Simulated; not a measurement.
# Zr2V4, a composed functional: a self-consistent calculation at fixed positions

Program: an electronic-structure code (development build), plane waves with its own PAW datasets. The cell is a known structure type with other elements put in, at an estimated volume. It was generated, and needn't be a real material.

## Input

Lengths are in Å, energies in eV and positions fractional. Keys for the starting density, mixing and convergence are left out.

```yaml
crystal:
  lattice:
    - [0.0, 3.569579, 3.569579]
    - [3.569579, 0.0, 3.569579]
    - [3.569579, 3.569579, 0.0]
  atoms:
    - { symbol: Zr, position: [0.0, 0.0, 0.0] }
    - { symbol: Zr, position: [0.25, 0.25, 0.25] }
    - { symbol: V, position: [0.625, 0.625, 0.625] }
    - { symbol: V, position: [0.125, 0.625, 0.625] }
    - { symbol: V, position: [0.625, 0.625, 0.125] }
    - { symbol: V, position: [0.625, 0.125, 0.625] }
kpoints:
  mp_grid: { grid: [5, 5, 5], shift: [0.0, 0.0, 0.0] }
magnetization:
  spin_polarized: false
scf:
  occupations: { method: fermi_dirac, width: 0.0558 }
  lower_state_search: "off"
hamiltonian:
  pseudopotentials: { kind: paw }
  xc:
    exchange: { pbe: { weight: 1.0, kappa: 1.119, mu: 0.2067 } }
    correlation: pbe
basis:
  ecutwfc: 420
```

## Result

- Free energy: -20000.4558 eV per cell, -3333.4093 eV per atom (its zero depends on the PAW datasets)
- Energy extrapolated to zero smearing: -20000.4149 eV per cell
- Valence electrons: 76
- k-points at the start of the run: 10
- Spin: not polarised

Electrons near each atom are the smooth valence density's integral over a sphere (radii in Å: Zr 1.40, V 1.40). The spheres may overlap, only waves up to 11 Å⁻¹ are summed, and the values aren't ionic charges.

| Atom | Electrons |
|---|---|
| Zr 1 | 10.30 |
| Zr 2 | 10.30 |
| V 3 | 12.67 |
| V 4 | 12.67 |
| V 5 | 12.67 |
| V 6 | 12.67 |

Long-wave Fourier components of the smooth valence density, as its integral over the cell times exp(-iG·r), in electrons:

| h k l | d, Å | Re | Im |
|---|---|---|---|
| 0 0 1 | 4.122 | -6.25 | 6.25 |
| 0 1 0 | 4.122 | -6.25 | 6.25 |
| 1 0 0 | 4.122 | -6.25 | 6.25 |
| 1 1 1 | 4.122 | -6.25 | -6.25 |
| 0 1 -1 | 2.524 | 9.49 | 0.00 |
| 1 0 -1 | 2.524 | 9.49 | 0.00 |
| 1 1 2 | 2.524 | 9.49 | 0.00 |
| 1 2 1 | 2.524 | 9.49 | 0.00 |
| 1 -1 0 | 2.524 | 9.49 | 0.00 |
| 2 1 1 | 2.524 | 9.49 | 0.00 |
| 0 1 2 | 2.152 | 12.3 | 12.3 |
| 0 2 1 | 2.152 | 12.3 | 12.3 |
| 1 0 2 | 2.152 | 12.3 | 12.3 |
| 1 1 -1 | 2.152 | 12.3 | -12.3 |

This state isn't known to be the ground state.
